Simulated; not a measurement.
# CoCe7O16, LDA +U: a self-consistent calculation at fixed positions

Program: an electronic-structure code (development build), plane waves with its own PAW datasets. The cell is a crystal's, with a point defect. It was generated, and needn't be a real material.

## Input

Lengths are in Å, energies in eV and positions fractional. Keys for the starting density, mixing and convergence are left out.

```yaml
crystal:
  lattice:
    - [0.0, 5.45347765, 5.45347765]
    - [5.45347765, 0.0, 5.45347765]
    - [5.45347765, 5.45347765, 0.0]
  atoms:
    - { symbol: Co, position: [0.0, 0.0, 0.0], spin: 4.0 }
    - { symbol: Ce, position: [0.0, 0.0, 0.5] }
    - { symbol: Ce, position: [0.0, 0.5, 0.0] }
    - { symbol: Ce, position: [0.0, 0.5, 0.5] }
    - { symbol: Ce, position: [0.5, 0.0, 0.0] }
    - { symbol: Ce, position: [0.5, 0.0, 0.5] }
    - { symbol: Ce, position: [0.5, 0.5, 0.0] }
    - { symbol: Ce, position: [0.5, 0.5, 0.5] }
    - { symbol: O, position: [0.127334966, 0.127334966, 0.127334966] }
    - { symbol: O, position: [0.127334966, 0.127334966, 0.617995101] }
    - { symbol: O, position: [0.127334966, 0.617995101, 0.127334966] }
    - { symbol: O, position: [0.125, 0.625, 0.625] }
    - { symbol: O, position: [0.617995101, 0.127334966, 0.127334966] }
    - { symbol: O, position: [0.625, 0.125, 0.625] }
    - { symbol: O, position: [0.625, 0.625, 0.125] }
    - { symbol: O, position: [0.625, 0.625, 0.625] }
    - { symbol: O, position: [0.375, 0.375, 0.375] }
    - { symbol: O, position: [0.375, 0.375, 0.875] }
    - { symbol: O, position: [0.375, 0.875, 0.375] }
    - { symbol: O, position: [0.382004899, 0.872665034, 0.872665034] }
    - { symbol: O, position: [0.875, 0.375, 0.375] }
    - { symbol: O, position: [0.872665034, 0.382004899, 0.872665034] }
    - { symbol: O, position: [0.872665034, 0.872665034, 0.382004899] }
    - { symbol: O, position: [0.872665034, 0.872665034, 0.872665034] }
kpoints:
  mp_grid: { grid: [3, 3, 3], shift: [0.0, 0.0, 0.0] }
magnetization:
  spin_polarized: true
scf:
  occupations: { method: fermi_dirac, width: 0.0156 }
hamiltonian:
  pseudopotentials: { kind: paw }
  xc: lda
  hubbard:
    projectors: all-electron-ortho-atomic
    sites: [{ species: Co, l: d, u_eff: 6.92 }]
basis:
  ecutwfc: 420
total_charge: -1
```

## Result

- Free energy: -58748.8795 eV per cell, -2447.8700 eV per atom (its zero depends on the PAW datasets)
- Energy extrapolated to zero smearing: -58748.8710 eV per cell
- Valence electrons: 198
- k-points at the start of the run: 4
- Spin: collinear
- Total spin moment of the cell: about 2.0 μB

Electrons near each atom are the smooth valence density's integral over a sphere (radii in Å: Co 1.39, Ce 1.40, O 0.95). The spheres may overlap, only waves up to 11 Å⁻¹ are summed, and the values aren't ionic charges. The spin moments are the program's own, from other spheres that don't overlap.

| Atom | Electrons | Spin moment, μB |
|---|---|---|
| Co 1 | 15.67 | 2.74 |
| Ce 2 | 9.47 | 0.01 |
| Ce 3 | 9.47 | 0.01 |
| Ce 4 | 9.47 | 0.01 |
| Ce 5 | 9.47 | 0.01 |
| Ce 6 | 9.47 | 0.01 |
| Ce 7 | 9.47 | 0.01 |
| Ce 8 | 9.48 | 0.00 |
| O 9 | 5.60 | -0.09 |
| O 10 | 5.60 | -0.09 |
| O 11 | 5.60 | -0.09 |
| O 12 | 5.66 | -0.03 |
| O 13 | 5.60 | -0.09 |
| O 14 | 5.66 | -0.03 |
| O 15 | 5.66 | -0.03 |
| O 16 | 5.66 | -0.03 |
| O 17 | 5.66 | -0.03 |
| O 18 | 5.66 | -0.03 |
| O 19 | 5.66 | -0.03 |
| O 20 | 5.60 | -0.09 |
| O 21 | 5.66 | -0.03 |
| O 22 | 5.60 | -0.09 |
| O 23 | 5.60 | -0.09 |
| O 24 | 5.60 | -0.09 |

Eigenvalues of the Hubbard occupation matrices (spin up; spin down):

- Co 1 3d: 0.99 0.99 0.99 1.00 1.00; 0.07 0.07 0.07 1.00 1.00

Long-wave Fourier components of the smooth valence density, as its integral over the cell times exp(-iG·r), in electrons:

| h k l | d, Å | Re | Im |
|---|---|---|---|
| 0 0 1 | 6.297 | 5.52 | 0.00 |
| 0 1 0 | 6.297 | 5.52 | 0.00 |
| 1 0 0 | 6.297 | 5.52 | 0.00 |
| 1 1 1 | 6.297 | 5.52 | 0.00 |
| 0 1 1 | 5.454 | 5.17 | 0.00 |
| 1 0 1 | 5.454 | 5.17 | 0.00 |
| 1 1 0 | 5.454 | 5.17 | 0.00 |
| 0 1 -1 | 3.856 | 7.28 | 0.00 |
| 1 0 -1 | 3.856 | 7.28 | 0.00 |
| 1 1 2 | 3.856 | 7.28 | 0.00 |
| 1 2 1 | 3.856 | 7.28 | 0.00 |
| 1 -1 0 | 3.856 | 7.28 | 0.00 |
| 2 1 1 | 3.856 | 7.28 | 0.00 |
| 0 1 2 | 3.289 | 7.46 | 0.00 |

This state isn't known to be the ground state. An open f shell has many self-consistent states, and a run often ends in a higher one.
